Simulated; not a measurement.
# Sb2Co2, LDA: a self-consistent calculation at fixed positions

Program: an electronic-structure code (development build), plane waves with its own PAW datasets. The cell is a known structure type with other elements put in, at an estimated volume. It was generated, and needn't be a real material.

## Input

Lengths are in Å, energies in eV and positions fractional. Keys for the starting density, mixing and convergence are left out.

```yaml
crystal:
  lattice:
    - [0.0, 2.71843493, 2.71843493]
    - [5.43686986, 0.0, 5.43686986]
    - [2.71843493, 2.71843493, 0.0]
  atoms:
    - { symbol: Sb, position: [0.0, 0.0, 0.0] }
    - { symbol: Sb, position: [0.0, 0.5, 0.0] }
    - { symbol: Co, position: [0.5, 0.25, 0.5], spin: 3, spin_axis: [0.70711, 0.70711, 0.0] }
    - { symbol: Co, position: [0.5, 0.75, 0.5], spin: -3, spin_axis: [0.70711, 0.70711, 0.0] }
kpoints:
  mp_grid: { grid: [6, 3, 6], shift: [0.0, 0.0, 0.0] }
magnetization:
  noncollinear: true
  spin_orbit: false
scf:
  occupations: { method: fermi_dirac }
hamiltonian:
  pseudopotentials: { kind: paw }
  xc: lda
basis:
  ecutwfc: 420
```

## Result

- Free energy: -22795.4202 eV per cell, -5698.8551 eV per atom (its zero depends on the PAW datasets)
- Energy extrapolated to zero smearing: -22795.3318 eV per cell
- Valence electrons: 64
- k-points at the start of the run: 108 (the crystal's symmetry wasn't imposed)
- Spin: spinor wavefunctions, with every site's spin moment under 0.01 μB

Electrons near each atom are the smooth valence density's integral over a sphere (radii in Å: Sb 1.40, Co 1.39). The spheres may overlap, only waves up to 11 Å⁻¹ are summed, and the values aren't ionic charges.

| Atom | Electrons |
|---|---|
| Sb 1 | 13.14 |
| Sb 2 | 13.14 |
| Co 3 | 16.49 |
| Co 4 | 16.49 |

Long-wave Fourier components of the smooth valence density, as the integral over the cell of the density times exp(-iG·r), in electrons:

| h k l | d, Å | Re | Im |
|---|---|---|---|
| 0 0 1 | 3.139 | -7.46 | 0.00 |
| 0 2 0 | 3.139 | -7.46 | 0.00 |
| 1 0 0 | 3.139 | -7.46 | 0.00 |
| 1 2 1 | 3.139 | -7.46 | 0.00 |
| 0 2 1 | 2.718 | 40.0 | 0.00 |
| 1 0 1 | 2.718 | 40.0 | 0.00 |
| 1 2 0 | 2.718 | 40.0 | 0.00 |
| 0 2 -1 | 1.922 | 29.7 | 0.00 |
| 1 0 -1 | 1.922 | 29.7 | 0.00 |
| 1 2 2 | 1.922 | 29.7 | 0.00 |
| 1 4 1 | 1.922 | 29.7 | 0.00 |
| 1 -2 0 | 1.922 | 29.7 | 0.00 |
| 2 2 1 | 1.922 | 29.7 | 0.00 |
| 0 2 2 | 1.639 | -6.80 | 0.00 |

This state isn't known to be the ground state.
